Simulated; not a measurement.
# YbTlFeO4, PBE +U: a self-consistent calculation at fixed positions

Program: an electronic-structure code (development build), plane waves with its own PAW datasets. The cell is a crystal's, with a point defect. It was generated, and needn't be a real material.

## Input

Lengths are in Å, energies in eV and positions fractional. Keys for the starting density, mixing and convergence are left out.

```yaml
crystal:
  lattice:
    - [3.794873, -0.008949, 0.007206]
    - [-1.882601, 0.999096, 9.017049]
    - [-1.889687, -3.163381, 0.018369]
  atoms:
    - { symbol: Yb, position: [0.979055, 0.997607, 0.996464], spin: 1.0 }
    - { symbol: Tl, position: [0.414957, 0.623328, 0.222652] }
    - { symbol: Fe, position: [0.563945, 0.341907, 0.810378], spin: 4.0 }
    - { symbol: O, position: [0.561996, 0.865364, 0.298322] }
    - { symbol: O, position: [0.370314, 0.125036, 0.659681] }
    - { symbol: O, position: [0.261821, 0.390038, 0.092697] }
    - { symbol: O, position: [0.749775, 0.606212, 0.889583] }
kpoints:
  mp_grid: { grid: [6, 2, 6], shift: [0.5, 0.5, 0.5] }
magnetization:
  spin_polarized: true
scf:
  occupations: { method: fermi_dirac, width: 0.0428 }
hamiltonian:
  pseudopotentials: { kind: paw }
  xc: pbe
  hubbard:
    sites:
      - { species: Fe, l: d, u_eff: 6.42 }
      - { species: Yb, l: f, u_eff: 7.48 }
    projectors: all-electron-ortho-atomic
total_charge: 2
basis:
  ecutwfc: 420
```

## Result

- Free energy: -32003.5402 eV per cell, -4571.9343 eV per atom (its zero depends on the PAW datasets)
- Energy extrapolated to zero smearing: -32003.5336 eV per cell
- Valence electrons: 75
- k-points at the start of the run: 36
- Spin: collinear
- Total spin moment of the cell: about 5.0 μB

Electrons near each atom are the smooth valence density's integral over a sphere (radii in Å: Yb 1.40, Tl 1.40, Fe 1.40, O 0.95). The spheres may overlap, only waves up to 11 Å⁻¹ are summed, and the values aren't ionic charges. The spin moments are the program's own, from other spheres that don't overlap.

| Atom | Electrons | Spin moment, μB |
|---|---|---|
| Yb 1 | 21.53 | 0.99 |
| Tl 2 | 11.31 | -0.07 |
| Fe 3 | 14.76 | 4.02 |
| O 4 | 5.47 | -0.35 |
| O 5 | 5.55 | 0.04 |
| O 6 | 5.55 | 0.04 |
| O 7 | 5.54 | -0.20 |

Long-wave Fourier components of the smooth valence density, as its integral over the cell times exp(-iG·r), in electrons:

| h k l | d, Å | Re | Im |
|---|---|---|---|
| 0 1 0 | 9.027 | 4.83 | -3.85 |
| 0 2 0 | 4.514 | 15.9 | 3.18 |
| 1 -1 0 | 3.235 | 25.5 | -2.82 |
| 1 0 -1 | 3.224 | 23.3 | 5.82 |
| 1 0 0 | 3.179 | -7.99 | 1.27 |
| 1 -1 -1 | 3.162 | -6.56 | -1.75 |
| 0 0 1 | 3.151 | 25.6 | 3.77 |
| 0 1 -1 | 3.075 | -11.2 | -1.06 |
| 0 3 0 | 3.009 | 28.8 | 3.45 |
| 1 -2 0 | 2.927 | 23.8 | 4.57 |
| 1 1 -1 | 2.925 | 24.4 | 3.26 |
| 0 1 1 | 2.884 | 20.2 | -2.84 |
| 1 1 0 | 2.807 | 17.2 | 4.83 |
| 1 -2 -1 | 2.791 | 16.9 | -0.66 |

This state isn't known to be the ground state.
